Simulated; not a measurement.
# Na2C4AgN4, PBE: a self-consistent calculation at fixed positions

Program: an electronic-structure code (development build), plane waves with its own PAW datasets. The cell is a crystal's, with a point defect. It was generated, and needn't be a real material.

## Input

Lengths are in Å, energies in eV and positions fractional. Keys for the starting density, mixing and convergence are left out.

```yaml
crystal:
  lattice:
    - [-0.002355, 3.637473, -0.013886]
    - [3.2052, -1.820822, -0.003696]
    - [0.661136, 0.064489, -16.990681]
  atoms:
    - { symbol: Na, position: [0.961297, 0.005364, 0.253984] }
    - { symbol: Na, position: [0.063531, 0.005799, 0.754695] }
    - { symbol: C, position: [0.806032, 0.392569, 0.894545] }
    - { symbol: C, position: [0.403989, 0.616075, 0.60786] }
    - { symbol: C, position: [0.159656, 0.589665, 0.108544] }
    - { symbol: C, position: [0.566505, 0.393343, 0.395579] }
    - { symbol: Ag, position: [0.996374, 0.49857, 0.999227] }
    - { symbol: "N", position: [0.709215, 0.309911, 0.827215] }
    - { symbol: "N", position: [0.400443, 0.671659, 0.677776] }
    - { symbol: "N", position: [0.28844, 0.684322, 0.180691] }
    - { symbol: "N", position: [0.627113, 0.328813, 0.333915] }
kpoints:
  mp_grid: { grid: [6, 6, 1], shift: [0.0, 0.0, 0.5] }
magnetization:
  spin_polarized: false
scf:
  occupations: { method: gaussian, width: 0.0553 }
  lower_state_search: "off"
hamiltonian:
  pseudopotentials: { kind: paw }
  xc: pbe
basis:
  ecutwfc: 420
```

## Result

- Free energy: -13097.5021 eV per cell, -1190.6820 eV per atom (its zero depends on the PAW datasets)
- Energy extrapolated to zero smearing: -13097.4957 eV per cell
- Valence electrons: 73
- k-points at the start of the run: 20
- Spin: not polarised

Electrons near each atom are the smooth valence density's integral over a sphere (radii in Å: Na 1.40, C 1.06, Ag 1.40, N 1.02). The spheres may overlap, only waves up to 11 Å⁻¹ are summed, and the values aren't ionic charges.

| Atom | Electrons |
|---|---|
| Na 1 | 8.32 |
| Na 2 | 8.34 |
| C 3 | 4.57 |
| C 4 | 4.16 |
| C 5 | 4.15 |
| C 6 | 4.52 |
| Ag 7 | 18.47 |
| N 8 | 5.23 |
| N 9 | 5.20 |
| N 10 | 4.99 |
| N 11 | 5.41 |

Long-wave Fourier components of the smooth valence density, as its integral over the cell times exp(-iG·r), in electrons:

| h k l | d, Å | Re | Im |
|---|---|---|---|
| 0 0 1 | 16.988 | 18.4 | 0.16 |
| 0 0 2 | 8.494 | -6.71 | 1.70 |
| 0 0 3 | 5.663 | 16.5 | -0.10 |
| 0 0 4 | 4.247 | 14.4 | -0.20 |
| 0 0 5 | 3.398 | 14.4 | 0.48 |
| 0 1 0 | 3.201 | -13.2 | -0.84 |
| 0 1 1 | 3.170 | -12.6 | -0.17 |
| 1 -1 0 | 3.165 | -9.86 | -0.62 |
| 1 0 0 | 3.160 | 16.8 | -0.32 |
| 1 0 1 | 3.123 | 20.5 | -0.43 |
| 0 1 -1 | 3.122 | -12.9 | -0.51 |
| 1 -1 -1 | 3.119 | -19.9 | -0.54 |
| 1 -1 1 | 3.103 | -18.4 | -0.50 |
| 1 0 -1 | 3.092 | 18.3 | 1.37 |

This state isn't known to be the ground state.
